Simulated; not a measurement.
# F10Ag6B2Te4C4, r2SCAN: a self-consistent calculation at fixed positions

Program: an electronic-structure code (development build), plane waves with its own PAW datasets. The cell is a stack of two films. It was generated, and needn't be a real material.

## Input

Lengths are in Å, energies in eV and positions fractional. Keys for the starting density, mixing and convergence are left out.

```yaml
crystal:
  lattice:
    - [7.096798, 0.031477, 0.058677]
    - [-0.028624, -6.464586, -0.05097]
    - [0.083152, 0.079428, 10.166121]
  atoms:
    - { symbol: F, position: [0.276078, 0.091741, 0.178484] }
    - { symbol: F, position: [0.067477, 0.682786, 0.07321] }
    - { symbol: F, position: [0.509443, 0.959609, 0.292274] }
    - { symbol: F, position: [0.973111, 0.368817, 0.024324] }
    - { symbol: F, position: [0.981651, 0.461012, 0.331131] }
    - { symbol: F, position: [0.453229, 0.866683, 0.06577] }
    - { symbol: F, position: [0.746715, 0.588444, 0.213246] }
    - { symbol: F, position: [0.543686, 0.187408, 0.109998] }
    - { symbol: F, position: [0.890129, 0.023415, 0.232483] }
    - { symbol: F, position: [0.366487, 0.524042, 0.275581] }
    - { symbol: Ag, position: [0.021865, 0.030046, 0.048983] }
    - { symbol: Ag, position: [0.492962, 0.523781, 0.089309] }
    - { symbol: B, position: [0.440732, 0.026474, 0.158591] }
    - { symbol: B, position: [0.813246, 0.517756, 0.346483] }
    - { symbol: Te, position: [0.745516, 0.185005, 0.788938] }
    - { symbol: Te, position: [0.243506, 0.951493, 0.575781] }
    - { symbol: Te, position: [0.479416, 0.686335, 0.858102] }
    - { symbol: Te, position: [0.982514, 0.446123, 0.507885] }
    - { symbol: Ag, position: [0.912203, 0.114622, 0.607587] }
    - { symbol: Ag, position: [0.408099, 0.023704, 0.755016] }
    - { symbol: Ag, position: [0.30638, 0.286308, 0.475502] }
    - { symbol: Ag, position: [0.81024, 0.850236, 0.893554] }
    - { symbol: C, position: [0.711992, 0.926685, 0.494495] }
    - { symbol: C, position: [0.214895, 0.211213, 0.871636] }
    - { symbol: C, position: [0.506572, 0.477816, 0.587937] }
    - { symbol: C, position: [0.010314, 0.658302, 0.77858] }
kpoints:
  mp_grid: { grid: [3, 3, 2], shift: [0.0, 0.0, 0.5] }
magnetization:
  spin_polarized: false
scf:
  occupations: { method: fermi_dirac }
  lower_state_search: "off"
hamiltonian:
  pseudopotentials: { kind: paw }
  xc: r2scan
basis:
  ecutwfc: 500
```

## Result

- Free energy: -82978.5320 eV per cell, -3191.4820 eV per atom (its zero depends on the PAW datasets)
- Energy extrapolated to zero smearing: -82978.2968 eV per cell
- Valence electrons: 270
- k-points at the start of the run: 9
- Spin: not polarised

Electrons near each atom are the smooth valence density's integral over a sphere (radii in Å: F 0.96, Ag 1.40, B 1.15, Te 1.40, C 1.06). The spheres may overlap, only waves up to 11 Å⁻¹ are summed, and the values aren't ionic charges.

| Atom | Electrons |
|---|---|
| F 1 | 6.98 |
| F 2 | 6.57 |
| F 3 | 6.77 |
| F 4 | 6.56 |
| F 5 | 7.07 |
| F 6 | 6.90 |
| F 7 | 6.73 |
| F 8 | 6.91 |
| F 9 | 6.65 |
| F 10 | 6.67 |
| Ag 11 | 17.98 |
| Ag 12 | 18.04 |
| B 13 | 6.69 |
| B 14 | 4.55 |
| Te 15 | 14.39 |
| Te 16 | 14.43 |
| Te 17 | 14.09 |
| Te 18 | 14.71 |
| Ag 19 | 18.70 |
| Ag 20 | 18.63 |
| Ag 21 | 18.21 |
| Ag 22 | 18.30 |
| C 23 | 2.96 |
| C 24 | 3.03 |
| C 25 | 3.01 |
| C 26 | 2.99 |

Long-wave Fourier components of the smooth valence density, as its integral over the cell times exp(-iG·r), in electrons:

| h k l | d, Å | Re | Im |
|---|---|---|---|
| 0 0 1 | 10.164 | 20.0 | 10.2 |
| 1 0 0 | 7.096 | -1.42 | -3.98 |
| 0 1 0 | 6.464 | 34.5 | -17.1 |
| 1 0 1 | 5.863 | -28.9 | 21.8 |
| 1 0 -1 | 5.774 | -6.30 | 20.0 |
| 0 1 -1 | 5.493 | 8.65 | 0.10 |
| 0 1 1 | 5.416 | 8.46 | 71.5 |
| 0 0 2 | 5.082 | 17.1 | -26.4 |
| 1 -1 0 | 4.799 | 16.7 | 14.9 |
| 1 1 0 | 4.758 | -0.94 | -19.1 |
| 1 -1 1 | 4.378 | 12.9 | -11.5 |
| 1 1 -1 | 4.310 | 23.5 | -3.02 |
| 1 1 1 | 4.308 | 29.2 | 9.85 |
| 1 -1 -1 | 4.302 | 28.9 | 19.9 |

This state isn't known to be the ground state.
